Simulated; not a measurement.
# V2Cl2O2, a composed functional: a self-consistent calculation at fixed positions

Program: an electronic-structure code (development build), plane waves with its own PAW datasets. The cell matches entry 2106692 of the Crystallography Open Database, at 1.045 times its volume per atom.

## Input

Lengths are in Å, energies in eV and positions fractional. Keys for the starting density, mixing and convergence are left out.

```yaml
crystal:
  lattice:
    - [3.836396, 0.0, 0.0]
    - [0.0, 3.349235, 0.0]
    - [0.0, 0.0, 8.028015]
  atoms:
    - { symbol: V, position: [0.0, 0.5, 0.1148] }
    - { symbol: V, position: [0.5, 0.0, 0.8852] }
    - { symbol: Cl, position: [0.0, 0.0, 0.3279] }
    - { symbol: Cl, position: [0.5, 0.5, 0.6721] }
    - { symbol: O, position: [0.0, 0.0, 0.9542] }
    - { symbol: O, position: [0.5, 0.5, 0.0458] }
kpoints:
  mp_grid: { grid: [5, 5, 3], shift: [0.0, 0.5, 0.5] }
magnetization:
  spin_polarized: false
scf:
  occupations: { method: fermi_dirac }
  lower_state_search: "off"
hamiltonian:
  pseudopotentials: { kind: paw }
  xc: { exchange: r2scan, correlation: pbe }
basis:
  ecutwfc: 500
```

## Result

- Free energy: -9143.7756 eV per cell, -1523.9626 eV per atom (its zero depends on the PAW datasets)
- Energy extrapolated to zero smearing: -9143.6091 eV per cell
- Valence electrons: 52
- k-points at the start of the run: 18
- Spin: not polarised

Electrons near each atom are the smooth valence density's integral over a sphere (radii in Å: V 1.40, Cl 1.28, O 0.95). The spheres may overlap, only waves up to 11 Å⁻¹ are summed, and the values aren't ionic charges.

| Atom | Electrons |
|---|---|
| V 1 | 12.36 |
| V 2 | 12.36 |
| Cl 3 | 6.28 |
| Cl 4 | 6.28 |
| O 5 | 5.77 |
| O 6 | 5.77 |

Long-wave Fourier components of the smooth valence density, as its integral over the cell times exp(-iG·r), in electrons:

| h k l | d, Å | Re | Im |
|---|---|---|---|
| 0 0 1 | 8.028 | 23.0 | 0.00 |
| 0 0 2 | 4.014 | 5.76 | 0.00 |
| 1 0 1 | 3.462 | 0.00 | -16.5 |
| 1 0 -1 | 3.462 | 0.00 | 16.5 |
| 0 1 1 | 3.091 | 0.00 | 7.11 |
| 0 1 -1 | 3.091 | 0.00 | -7.11 |
| 1 0 2 | 2.773 | 0.00 | -5.73 |
| 1 0 -2 | 2.773 | 0.00 | 5.73 |
| 0 0 3 | 2.676 | 2.79 | 0.00 |
| 0 1 2 | 2.572 | 0.00 | 23.3 |
| 0 1 -2 | 2.572 | 0.00 | -23.3 |
| 1 1 0 | 2.523 | -1.33 | 0.00 |
| 1 -1 0 | 2.523 | -1.33 | 0.00 |
| 1 1 1 | 2.407 | -5.29 | 0.00 |

This state isn't known to be the ground state.
